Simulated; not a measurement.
# Cu2W2O8, r2SCAN +U: a self-consistent calculation at fixed positions

Program: an electronic-structure code (development build), plane waves with its own PAW datasets. The cell matches entry 2101692 of the Crystallography Open Database, at 1.031 times its volume per atom.

## Input

Lengths are in Å, energies in eV and positions fractional. Keys for the starting density, mixing and convergence are left out.

```yaml
crystal:
  lattice:
    - [4.75738289, 0.0, 0.0]
    - [-0.74051862, 5.85793294, 0.0]
    - [-0.21594209, 0.11565332, 4.92847383]
  atoms:
    - { symbol: Cu, position: [0.5065, 0.6608, 0.2555] }
    - { symbol: Cu, position: [0.4935, 0.3392, 0.7445] }
    - { symbol: W, position: [0.9775, 0.1729, 0.2447] }
    - { symbol: W, position: [0.0225, 0.8271, 0.7553] }
    - { symbol: O, position: [0.2635, 0.3802, 0.4015] }
    - { symbol: O, position: [0.7365, 0.6198, 0.5985] }
    - { symbol: O, position: [0.2175, 0.909, 0.4465] }
    - { symbol: O, position: [0.7825, 0.091, 0.5535] }
    - { symbol: O, position: [0.7527, 0.3567, 0.0745] }
    - { symbol: O, position: [0.2473, 0.6433, 0.9255] }
    - { symbol: O, position: [0.7845, 0.8778, 0.0729] }
    - { symbol: O, position: [0.2155, 0.1222, 0.9271] }
kpoints:
  mp_grid: { grid: [4, 3, 4], shift: [0.0, 0.0, 0.0] }
magnetization:
  spin_polarized: false
scf:
  occupations: { method: fermi_dirac }
  lower_state_search: "off"
hamiltonian:
  pseudopotentials: { kind: paw }
  xc: r2scan
  hubbard:
    projectors: atomic
    sites:
      - { species: Cu, l: d, u: 4.99, j: 0.82 }
      - { species: W, l: d, u: 2.6, j: 0.47 }
basis:
  ecutwfc: 500
```

## Result

- Free energy: -38598.8141 eV per cell, -3216.5678 eV per atom (its zero depends on the PAW datasets)
- Energy extrapolated to zero smearing: -38598.7428 eV per cell
- Valence electrons: 114
- k-points at the start of the run: 26
- Spin: not polarised

Electrons near each atom are the smooth valence density's integral over a sphere (radii in Å: Cu 1.40, W 1.40, O 0.95). The spheres may overlap, only waves up to 11 Å⁻¹ are summed, and the values aren't ionic charges.

| Atom | Electrons |
|---|---|
| Cu 1 | 18.74 |
| Cu 2 | 18.74 |
| W 3 | 13.42 |
| W 4 | 13.42 |
| O 5 | 5.74 |
| O 6 | 5.74 |
| O 7 | 5.76 |
| O 8 | 5.76 |
| O 9 | 5.76 |
| O 10 | 5.76 |
| O 11 | 5.77 |
| O 12 | 5.77 |

Eigenvalues of the Hubbard occupation matrices (for one spin):

- Cu 1 3d: 0.80 0.99 1.00 1.00 1.00
- Cu 2 3d: 0.80 0.99 1.00 1.00 1.00
- W 3 5d: 0.52 0.54 0.54 0.63 0.64
- W 4 5d: 0.52 0.54 0.54 0.63 0.64

Long-wave Fourier components of the smooth valence density, as its integral over the cell times exp(-iG·r), in electrons:

| h k l | d, Å | Re | Im |
|---|---|---|---|
| 0 1 0 | 5.856 | -5.64 | 0.00 |
| 0 0 1 | 4.928 | -0.17 | 0.00 |
| 1 0 0 | 4.716 | -9.54 | 0.00 |
| 1 -1 0 | 3.919 | 28.3 | 0.00 |
| 0 1 1 | 3.815 | 8.24 | 0.00 |
| 0 1 -1 | 3.728 | -8.84 | 0.00 |
| 1 0 -1 | 3.478 | -1.02 | 0.00 |
| 1 1 0 | 3.469 | 27.9 | 0.00 |
| 1 0 1 | 3.340 | 5.69 | 0.00 |
| 1 -1 -1 | 3.144 | -41.2 | 0.00 |
| 1 -1 1 | 2.996 | 35.2 | 0.00 |
| 0 2 0 | 2.928 | -17.8 | 0.00 |
| 1 1 -1 | 2.858 | 33.0 | 0.00 |
| 1 1 1 | 2.816 | -32.1 | 0.00 |

This state isn't known to be the ground state.
